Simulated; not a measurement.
# U2, PBE: a self-consistent calculation at fixed positions

Program: an electronic-structure code (development build), plane waves with its own PAW datasets. The cell matches entry 1539778 of the Crystallography Open Database, at 1.005 times its volume per atom.

## Input

Lengths are in Å, energies in eV and positions fractional. Keys for the starting density, mixing and convergence are left out.

```yaml
crystal:
  lattice:
    - [-3.54829382, 3.54829382, 3.54829382]
    - [1.77414691, -1.77414691, 1.77414691]
    - [1.77414691, 1.77414691, -1.77414691]
  symmetry: { detect: false, time_reversal: true }
  atoms:
    - { symbol: U, position: [0.0, 0.0, 0.0], spin: 2.0 }
    - { symbol: U, position: [0.5, 0.0, 0.0], spin: -2.0 }
kpoints:
  mp_grid: { grid: [4, 7, 7], shift: [0.0, 0.0, 0.0] }
magnetization:
  spin_polarized: true
scf:
  occupations: { method: fermi_dirac }
  lower_state_search: standard
hamiltonian:
  pseudopotentials: { kind: paw }
  xc: pbe
basis:
  ecutwfc: 420
```

## Result

- Free energy: -28180.5219 eV per cell, -14090.2610 eV per atom (its zero depends on the PAW datasets)
- Energy extrapolated to zero smearing: -28180.3879 eV per cell
- Valence electrons: 28
- k-points at the start of the run: 99
- Spin: collinear, with every site's spin moment under 0.01 μB

Electrons near each atom are the smooth valence density's integral over a sphere (radii in Å: U 1.40). The spheres may overlap, only waves up to 11 Å⁻¹ are summed, and the values aren't ionic charges.

| Atom | Electrons |
|---|---|
| U 1 | 11.31 |
| U 2 | 11.31 |

Long-wave Fourier components of the smooth valence density, as the integral over the cell of the density times exp(-iG·r), in electrons:

| h k l | d, Å | Re | Im |
|---|---|---|---|
| 0 0 1 | 2.509 | 7.50 | 0.00 |
| 0 1 0 | 2.509 | 7.50 | 0.00 |
| 0 1 -1 | 2.509 | 7.50 | 0.00 |
| 2 0 0 | 2.509 | 7.51 | 0.00 |
| 2 0 -1 | 2.509 | 7.50 | 0.00 |
| 2 -1 0 | 2.509 | 7.50 | 0.00 |
| 2 1 -1 | 1.774 | 2.19 | 0.00 |
| 2 -1 1 | 1.774 | 2.19 | 0.00 |
| 2 -1 -1 | 1.774 | 2.19 | 0.00 |
| 0 1 1 | 1.449 | 0.26 | 0.00 |
| 0 1 -2 | 1.449 | 0.27 | 0.00 |
| 0 2 -1 | 1.449 | 0.27 | 0.00 |
| 2 0 1 | 1.449 | 0.26 | 0.00 |
| 2 0 -2 | 1.449 | 0.26 | 0.00 |

This state isn't known to be the ground state. An open f shell has many self-consistent states, and a run often ends in a higher one.
